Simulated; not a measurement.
# Pd4Ga4, a composed functional: a self-consistent calculation at fixed positions

Program: an electronic-structure code (development build), plane waves with its own PAW datasets. The cell is strained, with displaced atoms. It was generated, and needn't be a real material.

## Input

Lengths are in Å, energies in eV and positions fractional. Keys for the starting density, mixing and convergence are left out.

```yaml
crystal:
  lattice:
    - [4.68468, 0.020846, 0.024509]
    - [0.020846, 4.764807, -0.001734]
    - [0.024509, -0.001734, 4.723622]
  atoms:
    - { symbol: Pd, position: [0.399531, 0.390279, 0.404169] }
    - { symbol: Pd, position: [0.125986, 0.622503, 0.892432] }
    - { symbol: Pd, position: [0.890135, 0.105899, 0.610249] }
    - { symbol: Pd, position: [0.604529, 0.890986, 0.105238] }
    - { symbol: Ga, position: [0.074395, 0.084992, 0.086087] }
    - { symbol: Ga, position: [0.408268, 0.905935, 0.60038] }
    - { symbol: Ga, position: [0.596147, 0.412586, 0.897951] }
    - { symbol: Ga, position: [0.92338, 0.595589, 0.414072] }
kpoints:
  mp_grid: { grid: [4, 4, 4], shift: [0.5, 0.5, 0.5] }
magnetization:
  spin_polarized: false
scf:
  occupations: { method: fermi_dirac }
  lower_state_search: "off"
hamiltonian:
  pseudopotentials: { kind: paw }
  xc: { exchange: rpbe, correlation: pbe }
basis:
  ecutwfc: 420
```

## Result

- Free energy: -43079.5772 eV per cell, -5384.9471 eV per atom (its zero depends on the PAW datasets)
- Energy extrapolated to zero smearing: -43079.5425 eV per cell
- Valence electrons: 124
- k-points at the start of the run: 32
- Spin: not polarised

Electrons near each atom are the smooth valence density's integral over a sphere (radii in Å: Pd 1.40, Ga 1.40). The spheres may overlap, only waves up to 11 Å⁻¹ are summed, and the values aren't ionic charges.

| Atom | Electrons |
|---|---|
| Pd 1 | 17.76 |
| Pd 2 | 17.80 |
| Pd 3 | 17.80 |
| Pd 4 | 17.79 |
| Ga 5 | 12.54 |
| Ga 6 | 12.61 |
| Ga 7 | 12.55 |
| Ga 8 | 12.48 |

Long-wave Fourier components of the smooth valence density, as the integral over the cell of the density times exp(-iG·r), in electrons:

| h k l | d, Å | Re | Im |
|---|---|---|---|
| 0 1 0 | 4.765 | 1.22 | 2.14 |
| 0 0 1 | 4.723 | -0.44 | 3.00 |
| 1 0 0 | 4.684 | -0.60 | -0.42 |
| 0 1 -1 | 3.356 | 1.97 | 8.83 |
| 1 1 0 | 3.355 | 4.49 | 8.56 |
| 0 1 1 | 3.353 | 1.88 | 8.43 |
| 1 0 1 | 3.344 | 1.04 | 5.53 |
| 1 -1 0 | 3.326 | -0.82 | 7.67 |
| 1 0 -1 | 3.309 | -0.72 | -5.23 |
| 1 1 1 | 2.744 | 2.45 | 15.4 |
| 1 -1 1 | 2.729 | -0.09 | -13.7 |
| 1 1 -1 | 2.727 | 1.38 | -18.7 |
| 1 -1 -1 | 2.709 | -0.52 | 16.5 |
| 0 2 0 | 2.382 | 19.3 | -0.02 |

This state isn't known to be the ground state.
